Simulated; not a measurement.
# ITmO4Bi2, r2SCAN: a self-consistent calculation at fixed positions

Program: an electronic-structure code (development build), plane waves with its own PAW datasets. The cell is strained, with displaced atoms. It was generated, and needn't be a real material.

## Input

Lengths are in Å, energies in eV and positions fractional. Keys for the starting density, mixing and convergence are left out.

```yaml
crystal:
  lattice:
    - [3.909681, 0.000222, -0.047065]
    - [0.000222, 3.972551, -0.07189]
    - [-0.115796, -0.176874, 9.643183]
  atoms:
    - { symbol: I, position: [0.012872, 0.994197, 0.497751] }
    - { symbol: Tm, position: [0.988594, 0.986718, 0.01] }
    - { symbol: O, position: [0.517944, 0.008061, 0.863123] }
    - { symbol: O, position: [0.972214, 0.520206, 0.868839] }
    - { symbol: O, position: [0.536651, 0.992466, 0.141626] }
    - { symbol: O, position: [0.0102, 0.457102, 0.140884] }
    - { symbol: Bi, position: [0.51494, 0.486217, 0.756507] }
    - { symbol: Bi, position: [0.496369, 0.526989, 0.251523] }
kpoints:
  mp_grid: { grid: [5, 5, 2], shift: [0.5, 0.5, 0.5] }
magnetization:
  spin_polarized: false
scf:
  occupations: { method: fermi_dirac }
  lower_state_search: standard
hamiltonian:
  pseudopotentials: { kind: paw }
  xc: r2scan
basis:
  ecutwfc: 500
```

## Result

- Free energy: -47550.8829 eV per cell, -5943.8604 eV per atom (its zero depends on the PAW datasets)
- Energy extrapolated to zero smearing: -47550.7138 eV per cell
- Valence electrons: 94
- k-points at the start of the run: 25
- Spin: not polarised

Electrons near each atom are the smooth valence density's integral over a sphere (radii in Å: I 1.40, Tm 1.40, O 0.95, Bi 1.40). The spheres may overlap, only waves up to 11 Å⁻¹ are summed, and the values aren't ionic charges.

| Atom | Electrons |
|---|---|
| I 1 | 15.13 |
| Tm 2 | 20.89 |
| O 3 | 5.71 |
| O 4 | 5.74 |
| O 5 | 5.73 |
| O 6 | 5.73 |
| Bi 7 | 12.76 |
| Bi 8 | 12.72 |

Long-wave Fourier components of the smooth valence density, as its integral over the cell times exp(-iG·r), in electrons:

| h k l | d, Å | Re | Im |
|---|---|---|---|
| 0 0 1 | 9.636 | 21.4 | -1.94 |
| 0 0 2 | 4.818 | 7.02 | -0.72 |
| 0 1 0 | 3.971 | 10.9 | 2.01 |
| 1 0 0 | 3.909 | 10.6 | 3.29 |
| 0 1 -1 | 3.719 | 3.94 | 1.89 |
| 1 0 -1 | 3.653 | 6.95 | 5.17 |
| 0 1 1 | 3.625 | 6.61 | -0.81 |
| 1 0 1 | 3.592 | 4.20 | 2.25 |
| 0 0 3 | 3.212 | -11.5 | -2.37 |
| 0 1 -2 | 3.120 | 43.2 | 3.91 |
| 1 0 -2 | 3.072 | 42.9 | 2.05 |
| 0 1 2 | 3.011 | 39.8 | -1.38 |
| 1 0 2 | 3.000 | 41.1 | -3.10 |
| 1 -1 0 | 2.786 | 21.9 | 0.41 |

This state isn't known to be the ground state.
